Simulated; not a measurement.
# Ga3C6LiSr4, PBE: a self-consistent calculation at fixed positions

Program: an electronic-structure code (development build), plane waves with its own PAW datasets. The cell is disordered. It was generated, and needn't be a real material.

## Input

Lengths are in Å, energies in eV and positions fractional. Keys for the starting density, mixing and convergence are left out.

```yaml
crystal:
  lattice:
    - [6.870381, 0.490805, -0.372526]
    - [-2.487799, 6.219476, -0.435127]
    - [0.059736, 0.333744, 5.789062]
  atoms:
    - { symbol: Ga, position: [0.300262, 0.888298, 0.39436] }
    - { symbol: Ga, position: [0.699451, 0.732798, 0.694704] }
    - { symbol: Ga, position: [0.896943, 0.106725, 0.704762] }
    - { symbol: C, position: [0.973831, 0.841101, 0.482651] }
    - { symbol: C, position: [0.098625, 0.678069, 0.133474] }
    - { symbol: C, position: [0.853079, 0.560348, 0.367937] }
    - { symbol: C, position: [0.167537, 0.118237, 0.515167] }
    - { symbol: C, position: [0.844031, 0.589146, 0.964292] }
    - { symbol: C, position: [0.658154, 0.321198, 0.988531] }
    - { symbol: Li, position: [0.412802, 0.398482, 0.410633] }
    - { symbol: Sr, position: [0.302883, 0.041194, 0.922705] }
    - { symbol: Sr, position: [0.638243, 0.793982, 0.18961] }
    - { symbol: Sr, position: [0.133694, 0.546692, 0.701764] }
    - { symbol: Sr, position: [0.990556, 0.269288, 0.186066] }
kpoints:
  mp_grid: { grid: [3, 3, 3], shift: [0.0, 0.0, 0.5] }
magnetization:
  spin_polarized: false
scf:
  occupations: { method: fermi_dirac }
  lower_state_search: "off"
hamiltonian:
  pseudopotentials: { kind: paw }
  xc: pbe
basis:
  ecutwfc: 420
```

## Result

- Free energy: -27219.7564 eV per cell, -1944.2683 eV per atom (its zero depends on the PAW datasets)
- Energy extrapolated to zero smearing: -27219.6416 eV per cell
- Valence electrons: 106
- k-points at the start of the run: 14
- Spin: not polarised

Electrons near each atom are the smooth valence density's integral over a sphere (radii in Å: Ga 1.40, C 1.06, Li 1.40, Sr 1.40). The spheres may overlap, only waves up to 11 Å⁻¹ are summed, and the values aren't ionic charges.

| Atom | Electrons |
|---|---|
| Ga 1 | 12.25 |
| Ga 2 | 12.11 |
| Ga 3 | 12.14 |
| C 4 | 3.54 |
| C 5 | 3.44 |
| C 6 | 3.31 |
| C 7 | 3.58 |
| C 8 | 3.48 |
| C 9 | 3.28 |
| Li 10 | 2.59 |
| Sr 11 | 8.19 |
| Sr 12 | 8.19 |
| Sr 13 | 8.19 |
| Sr 14 | 8.26 |

Long-wave Fourier components of the smooth valence density, as its integral over the cell times exp(-iG·r), in electrons:

| h k l | d, Å | Re | Im |
|---|---|---|---|
| 1 0 0 | 6.574 | 16.0 | 3.01 |
| 0 1 0 | 6.402 | 11.3 | 14.2 |
| 0 0 1 | 5.792 | -8.09 | 6.07 |
| 1 -1 0 | 5.484 | 2.25 | 2.43 |
| 1 0 -1 | 4.449 | 6.67 | 0.20 |
| 0 1 -1 | 4.357 | -7.99 | -10.4 |
| 1 0 1 | 4.250 | -13.4 | 12.1 |
| 0 1 1 | 4.236 | -3.86 | -7.37 |
| 1 1 0 | 4.022 | -7.69 | -20.1 |
| 1 -1 -1 | 4.011 | 2.74 | -14.1 |
| 1 -1 1 | 3.954 | -12.0 | 8.85 |
| 1 1 -1 | 3.377 | 3.24 | 0.73 |
| 2 -1 0 | 3.364 | -18.7 | 30.4 |
| 1 -2 0 | 3.294 | -5.13 | -2.14 |

This state isn't known to be the ground state.
